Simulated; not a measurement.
# Lu4Rh4Zn8, a composed functional: a self-consistent calculation at fixed positions

Program: an electronic-structure code (development build), plane waves with its own PAW datasets. The cell is a known structure type with other elements put in, at an estimated volume. It was generated, and needn't be a real material.

## Input

Lengths are in Å, energies in eV and positions fractional. Keys for the starting density, mixing and convergence are left out.

```yaml
crystal:
  lattice:
    - [6.420896, 0.0, 0.0]
    - [0.0, 5.779801, 0.0]
    - [0.0, 0.0, 6.94593]
  atoms:
    - { symbol: Lu, position: [0.0105, 0.25, 0.1648] }
    - { symbol: Lu, position: [0.4895, 0.75, 0.6648] }
    - { symbol: Lu, position: [0.5105, 0.25, 0.3352] }
    - { symbol: Lu, position: [0.9895, 0.75, 0.8352] }
    - { symbol: Rh, position: [0.1816, 0.25, 0.6824] }
    - { symbol: Rh, position: [0.3184, 0.75, 0.1824] }
    - { symbol: Rh, position: [0.6816, 0.25, 0.8176] }
    - { symbol: Rh, position: [0.8184, 0.75, 0.3176] }
    - { symbol: Zn, position: [0.358, 0.084, 0.964] }
    - { symbol: Zn, position: [0.142, 0.916, 0.464] }
    - { symbol: Zn, position: [0.858, 0.416, 0.536] }
    - { symbol: Zn, position: [0.642, 0.584, 0.036] }
    - { symbol: Zn, position: [0.642, 0.916, 0.036] }
    - { symbol: Zn, position: [0.858, 0.084, 0.536] }
    - { symbol: Zn, position: [0.142, 0.584, 0.464] }
    - { symbol: Zn, position: [0.358, 0.416, 0.964] }
kpoints:
  mp_grid: { grid: [3, 3, 3], shift: [0.0, 0.0, 0.5] }
magnetization:
  spin_polarized: false
scf:
  occupations: { method: fermi_dirac }
  lower_state_search: "off"
hamiltonian:
  pseudopotentials: { kind: paw }
  xc:
    exchange: { pbe: { weight: 1.0, kappa: 0.702, mu: 0.1646 } }
    correlation: { pbe: { weight: 1.0, beta: 0.0795 } }
basis:
  ecutwfc: 420
```

## Result

- Free energy: -110340.9915 eV per cell, -6896.3120 eV per atom (its zero depends on the PAW datasets)
- Energy extrapolated to zero smearing: -110340.8600 eV per cell
- Valence electrons: 264
- k-points at the start of the run: 8
- Spin: not polarised

Electrons near each atom are the smooth valence density's integral over a sphere (radii in Å: Lu 1.40, Rh 1.40, Zn 1.40). The spheres may overlap, only waves up to 11 Å⁻¹ are summed, and the values aren't ionic charges.

| Atom | Electrons |
|---|---|
| Lu 1 | 22.84 |
| Lu 2 | 22.84 |
| Lu 3 | 22.84 |
| Lu 4 | 22.84 |
| Rh 5 | 16.39 |
| Rh 6 | 16.39 |
| Rh 7 | 16.39 |
| Rh 8 | 16.39 |
| Zn 9 | 12.49 |
| Zn 10 | 12.49 |
| Zn 11 | 12.49 |
| Zn 12 | 12.49 |
| Zn 13 | 12.49 |
| Zn 14 | 12.49 |
| Zn 15 | 12.49 |
| Zn 16 | 12.49 |

Long-wave Fourier components of the smooth valence density, as its integral over the cell times exp(-iG·r), in electrons:

| h k l | d, Å | Re | Im |
|---|---|---|---|
| 1 0 1 | 4.715 | -17.0 | 0.00 |
| 1 0 -1 | 4.715 | -17.0 | 0.00 |
| 0 1 1 | 4.443 | -11.7 | 0.00 |
| 0 1 -1 | 4.443 | 11.7 | 0.00 |
| 1 1 1 | 3.654 | -12.5 | 0.00 |
| 1 1 -1 | 3.654 | -12.5 | 0.00 |
| 1 -1 1 | 3.654 | 12.5 | 0.00 |
| 1 -1 -1 | 3.654 | 12.5 | 0.00 |
| 0 0 2 | 3.473 | -1.79 | 0.00 |
| 2 0 0 | 3.210 | 26.0 | 0.00 |
| 1 0 2 | 3.055 | -10.7 | 0.00 |
| 1 0 -2 | 3.055 | 10.7 | 0.00 |
| 2 0 1 | 2.914 | 6.82 | 0.00 |
| 2 0 -1 | 2.914 | -6.82 | 0.00 |

This state isn't known to be the ground state.
